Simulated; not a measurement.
# Ag2Sb4S8, BLYP: a self-consistent calculation at fixed positions

Program: an electronic-structure code (development build), plane waves with its own PAW datasets. The cell is a known structure type with other elements put in, at an estimated volume. It was generated, and needn't be a real material.

## Input

Lengths are in Å, energies in eV and positions fractional. Keys for the starting density, mixing and convergence are left out.

```yaml
crystal:
  lattice:
    - [0.0, 5.474278, 5.474278]
    - [5.474278, 0.0, 5.474278]
    - [5.474278, 5.474278, 0.0]
  atoms:
    - { symbol: Ag, position: [0.0, 0.0, 0.0] }
    - { symbol: Ag, position: [0.25, 0.25, 0.25] }
    - { symbol: Sb, position: [0.625, 0.625, 0.625] }
    - { symbol: Sb, position: [0.125, 0.625, 0.625] }
    - { symbol: Sb, position: [0.625, 0.625, 0.125] }
    - { symbol: Sb, position: [0.625, 0.125, 0.625] }
    - { symbol: S, position: [0.388, 0.388, 0.388] }
    - { symbol: S, position: [0.414, 0.862, 0.862] }
    - { symbol: S, position: [0.388, 0.388, 0.836] }
    - { symbol: S, position: [0.862, 0.414, 0.862] }
    - { symbol: S, position: [0.836, 0.388, 0.388] }
    - { symbol: S, position: [0.862, 0.862, 0.862] }
    - { symbol: S, position: [0.388, 0.836, 0.388] }
    - { symbol: S, position: [0.862, 0.862, 0.414] }
kpoints:
  mp_grid: { grid: [3, 3, 3], shift: [0.0, 0.0, 0.0] }
magnetization:
  spin_polarized: false
scf:
  occupations: { method: fermi_dirac, width: 0.0275 }
  lower_state_search: "off"
hamiltonian:
  pseudopotentials: { kind: paw }
  xc: blyp
basis:
  ecutwfc: 420
```

## Result

- Free energy: -48469.1366 eV per cell, -3462.0812 eV per atom (its zero depends on the PAW datasets)
- Energy extrapolated to zero smearing: -48469.1122 eV per cell
- Valence electrons: 146
- k-points at the start of the run: 4
- Spin: not polarised

Electrons near each atom are the smooth valence density's integral over a sphere (radii in Å: Ag 1.40, Sb 1.40, S 1.32). The spheres may overlap, only waves up to 11 Å⁻¹ are summed, and the values aren't ionic charges.

| Atom | Electrons |
|---|---|
| Ag 1 | 17.96 |
| Ag 2 | 17.96 |
| Sb 3 | 13.08 |
| Sb 4 | 13.08 |
| Sb 5 | 13.08 |
| Sb 6 | 13.08 |
| S 7 | 5.39 |
| S 8 | 5.39 |
| S 9 | 5.39 |
| S 10 | 5.39 |
| S 11 | 5.39 |
| S 12 | 5.39 |
| S 13 | 5.39 |
| S 14 | 5.39 |

Long-wave Fourier components of the smooth valence density, as its integral over the cell times exp(-iG·r), in electrons:

| h k l | d, Å | Re | Im |
|---|---|---|---|
| 0 1 0 | 6.321 | -4.49 | 4.49 |
| 1 0 0 | 6.321 | -4.49 | 4.49 |
| 1 1 1 | 6.321 | -4.49 | -4.49 |
| 0 0 1 | 6.321 | -4.49 | 4.49 |
| 1 -1 0 | 3.871 | 30.2 | 0.00 |
| 1 2 1 | 3.871 | 30.2 | 0.00 |
| 2 1 1 | 3.871 | 30.2 | 0.00 |
| 0 1 -1 | 3.871 | 30.2 | 0.00 |
| 1 0 -1 | 3.871 | 30.2 | 0.00 |
| 1 1 2 | 3.871 | 30.2 | 0.00 |
| 0 2 1 | 3.301 | 26.1 | 26.1 |
| 1 2 2 | 3.301 | 26.1 | -26.1 |
| 1 -1 1 | 3.301 | 26.1 | -26.1 |
| 1 -1 -1 | 3.301 | 26.1 | 26.1 |

This state isn't known to be the ground state.
